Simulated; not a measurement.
# Se2CrAu, a composed functional: a self-consistent calculation at fixed positions

Program: an electronic-structure code (development build), plane waves with its own PAW datasets. The cell is a known structure type with other elements put in, at an estimated volume. It was generated, and needn't be a real material.

## Input

Lengths are in Å, energies in eV and positions fractional. Keys for the starting density, mixing and convergence are left out.

```yaml
crystal:
  lattice:
    - [3.682857, 0.0, 0.0]
    - [-1.841428, 3.189448, 0.0]
    - [-1.841428, 1.063149, 7.057724]
  atoms:
    - { symbol: Se, position: [0.14, 0.86, 0.42] }
    - { symbol: Cr, position: [0.73, 0.27, 0.19], spin: 3.0 }
    - { symbol: Au, position: [0.27, 0.73, 0.81] }
    - { symbol: Se, position: [0.0, 0.0, 0.0] }
kpoints:
  mp_grid: { grid: [3, 3, 2], shift: [0, 0, 0] }
magnetization:
  spin_polarized: true
scf:
  occupations: { method: fermi_dirac }
hamiltonian:
  pseudopotentials: { kind: paw }
  xc:
    exchange: pbe
    correlation: pbe
    exx: [{ coeff: 0.297, omega: 0.648 }, { coeff: 0.048 }]
basis:
  ecutwfc: 420
```

## Result

The hybrid ran on the mesh above. Its free energy and density were then corrected to a 6×6×3 mesh, by adding the change that a PBE run showed between the two meshes.

- Free energy: -27470.2308 eV per cell, -6867.5577 eV per atom (its zero depends on the PAW datasets)
- Valence electrons: 65
- k-points at the start of the run: 8
- Spin: collinear
- Total spin moment of the cell: about 3.0 μB

Electrons near each atom are the smooth valence density's integral over a sphere (radii in Å: Se 1.40, Cr 1.40, Au 1.40). The spheres may overlap, only waves up to 11 Å⁻¹ are summed, and the values aren't ionic charges. The spin moments are the program's own, from other spheres that don't overlap.

| Atom | Electrons | Spin moment, μB |
|---|---|---|
| Se 1 | 14.96 | -0.33 |
| Cr 2 | 13.18 | 3.30 |
| Au 3 | 17.93 | -0.05 |
| Se 4 | 15.45 | -0.18 |

Long-wave Fourier components of the smooth valence density, as its integral over the cell times exp(-iG·r), in electrons:

| h k l | d, Å | Re | Im |
|---|---|---|---|
| 0 0 1 | 7.058 | 12.8 | -2.97 |
| 0 0 2 | 3.529 | 1.15 | 12.2 |
| 1 0 0 | 3.154 | 15.6 | -11.2 |
| 1 -1 -1 | 3.154 | 15.6 | 11.2 |
| 0 1 0 | 3.154 | 15.6 | 11.2 |
| 0 1 1 | 3.054 | -11.8 | -10.2 |
| 1 0 -1 | 3.054 | -11.8 | 10.2 |
| 1 -1 0 | 3.054 | -11.8 | -10.2 |
| 0 1 -1 | 2.732 | 17.9 | -2.73 |
| 1 0 1 | 2.732 | 17.9 | 2.73 |
| 1 -1 -2 | 2.732 | 17.9 | -2.73 |
| 1 0 -2 | 2.548 | -4.14 | -7.80 |
| 1 -1 1 | 2.548 | -4.15 | 7.82 |
| 0 1 2 | 2.548 | -4.14 | 7.80 |

This state isn't known to be the ground state.
